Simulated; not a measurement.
# Dy2LiCr, PBE: a self-consistent calculation at fixed positions

Program: an electronic-structure code (development build), plane waves with its own PAW datasets. The cell is a known structure type with other elements put in, at an estimated volume. It was generated, and needn't be a real material.

## Input

Lengths are in Å, energies in eV and positions fractional. Keys for the starting density, mixing and convergence are left out.

```yaml
crystal:
  lattice:
    - [3.63976666, 0.0, 0.0]
    - [-1.81988333, 3.15213041, 0.0]
    - [0.0, -2.10141628, 6.03537471]
  atoms:
    - { symbol: Dy, position: [0.2416, 0.4832, 0.7248], spin: 5.0 }
    - { symbol: Dy, position: [0.7584, 0.5168, 0.2752], spin: -5.0 }
    - { symbol: Li, position: [0.0, 0.0, 0.0], spin: 0.0 }
    - { symbol: Cr, position: [0.5, 0.0, 0.5], spin: 3.0 }
kpoints:
  mp_grid: { grid: [6, 6, 3], shift: [0.0, 0.0, 0.0] }
magnetization:
  spin_polarized: true
scf:
  occupations: { method: tetrahedron }
hamiltonian:
  pseudopotentials: { kind: paw }
  xc: pbe
basis:
  ecutwfc: 420
```

## Result

- Free energy: -24788.4402 eV per cell, -6197.1100 eV per atom (its zero depends on the PAW datasets)
- Valence electrons: 57
- k-points at the start of the run: 56 (the crystal's symmetry wasn't imposed)
- Spin: collinear
- Total spin moment of the cell: about 0.9 μB

Electrons near each atom are the smooth valence density's integral over a sphere (radii in Å: Dy 1.40, Li 1.40, Cr 1.40). The spheres may overlap, only waves up to 11 Å⁻¹ are summed, and the values aren't ionic charges. The spin moments are the program's own, from other spheres that don't overlap.

| Atom | Electrons | Spin moment, μB |
|---|---|---|
| Dy 1 | 18.30 | 4.75 |
| Dy 2 | 18.30 | -4.75 |
| Li 3 | 3.07 | -0.07 |
| Cr 4 | 14.04 | 1.06 |

Long-wave Fourier components of the smooth valence density, as its integral over the cell times exp(-iG·r), in electrons:

| h k l | d, Å | Re | Im |
|---|---|---|---|
| 0 0 1 | 6.035 | -15.6 | -0.01 |
| 1 0 0 | 3.105 | -6.47 | 0.00 |
| 1 -1 0 | 3.105 | -6.47 | 0.00 |
| 0 1 -1 | 3.105 | -6.48 | 0.00 |
| 0 0 2 | 3.018 | -12.7 | -0.02 |
| 0 1 0 | 2.977 | -13.6 | 0.00 |
| 1 0 -1 | 2.977 | -13.6 | 0.00 |
| 1 -1 1 | 2.977 | -13.6 | 0.00 |
| 1 0 1 | 2.587 | 31.9 | -0.01 |
| 1 -1 -1 | 2.587 | 31.9 | 0.01 |
| 0 1 -2 | 2.587 | 31.9 | 0.01 |
| 0 1 1 | 2.378 | -0.88 | 0.01 |
| 1 0 -2 | 2.378 | -0.88 | -0.01 |
| 1 -1 2 | 2.378 | -0.88 | 0.01 |

A later search on this cell and these settings reached a state 4.6 meV per atom lower, so the state above isn't the ground state. An open f shell has many self-consistent states, and a run often ends in a higher one.
